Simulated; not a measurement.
# GeCd2S4Ba, PBE: a self-consistent calculation at fixed positions

Program: an electronic-structure code (development build), plane waves with its own PAW datasets. The cell is disordered. It was generated, and needn't be a real material.

## Input

Lengths are in Å, energies in eV and positions fractional. Keys for the starting density, mixing and convergence are left out.

```yaml
crystal:
  lattice:
    - [5.096188, -0.683143, 0.305396]
    - [0.942242, 5.477244, 0.279121]
    - [0.858448, -1.000395, 6.920917]
  atoms:
    - { symbol: Ge, position: [0.295928, 0.392718, 0.410511] }
    - { symbol: Cd, position: [0.251779, 0.003068, 0.661801] }
    - { symbol: Cd, position: [0.583213, 0.430196, 0.729364] }
    - { symbol: S, position: [0.376471, 0.766919, 0.039645] }
    - { symbol: S, position: [0.725038, 0.920693, 0.784062] }
    - { symbol: S, position: [0.111565, 0.192333, 0.096923] }
    - { symbol: S, position: [0.615139, 0.199413, 0.092657] }
    - { symbol: Ba, position: [0.803991, 0.755312, 0.322594] }
kpoints:
  mp_grid: { grid: [4, 3, 3], shift: [0.5, 0.5, 0.5] }
magnetization:
  spin_polarized: false
scf:
  occupations: { method: gaussian, width: 0.0405 }
  lower_state_search: "off"
hamiltonian:
  pseudopotentials: { kind: paw }
  xc: pbe
basis:
  ecutwfc: 420
```

## Result

- Free energy: -30362.1466 eV per cell, -3795.2683 eV per atom (its zero depends on the PAW datasets)
- Energy extrapolated to zero smearing: -30362.1431 eV per cell
- Valence electrons: 88
- k-points at the start of the run: 18
- Spin: not polarised

Electrons near each atom are the smooth valence density's integral over a sphere (radii in Å: Ge 1.40, Cd 1.40, S 1.32, Ba 1.40). The spheres may overlap, only waves up to 11 Å⁻¹ are summed, and the values aren't ionic charges.

| Atom | Electrons |
|---|---|
| Ge 1 | 12.62 |
| Cd 2 | 18.64 |
| Cd 3 | 18.62 |
| S 4 | 5.14 |
| S 5 | 5.21 |
| S 6 | 5.11 |
| S 7 | 5.17 |
| Ba 8 | 7.37 |

Long-wave Fourier components of the smooth valence density, as its integral over the cell times exp(-iG·r), in electrons:

| h k l | d, Å | Re | Im |
|---|---|---|---|
| 0 0 1 | 6.885 | -11.7 | 17.8 |
| 0 1 0 | 5.543 | 0.05 | -10.4 |
| 1 0 0 | 5.042 | -20.0 | -12.6 |
| 1 0 1 | 4.524 | 1.01 | -1.64 |
| 0 1 -1 | 4.495 | 0.96 | -3.14 |
| 0 1 1 | 4.159 | 7.16 | 8.24 |
| 1 1 0 | 3.836 | 6.54 | -4.85 |
| 1 0 -1 | 3.726 | 1.31 | 25.1 |
| 1 -1 0 | 3.631 | 20.4 | -17.3 |
| 1 -1 1 | 3.510 | 11.6 | 9.34 |
| 1 1 1 | 3.500 | 22.2 | 14.4 |
| 0 0 2 | 3.442 | -16.5 | -10.3 |
| 1 1 -1 | 3.219 | -11.6 | -19.0 |
| 1 0 2 | 3.153 | 1.48 | -8.52 |

This state isn't known to be the ground state.
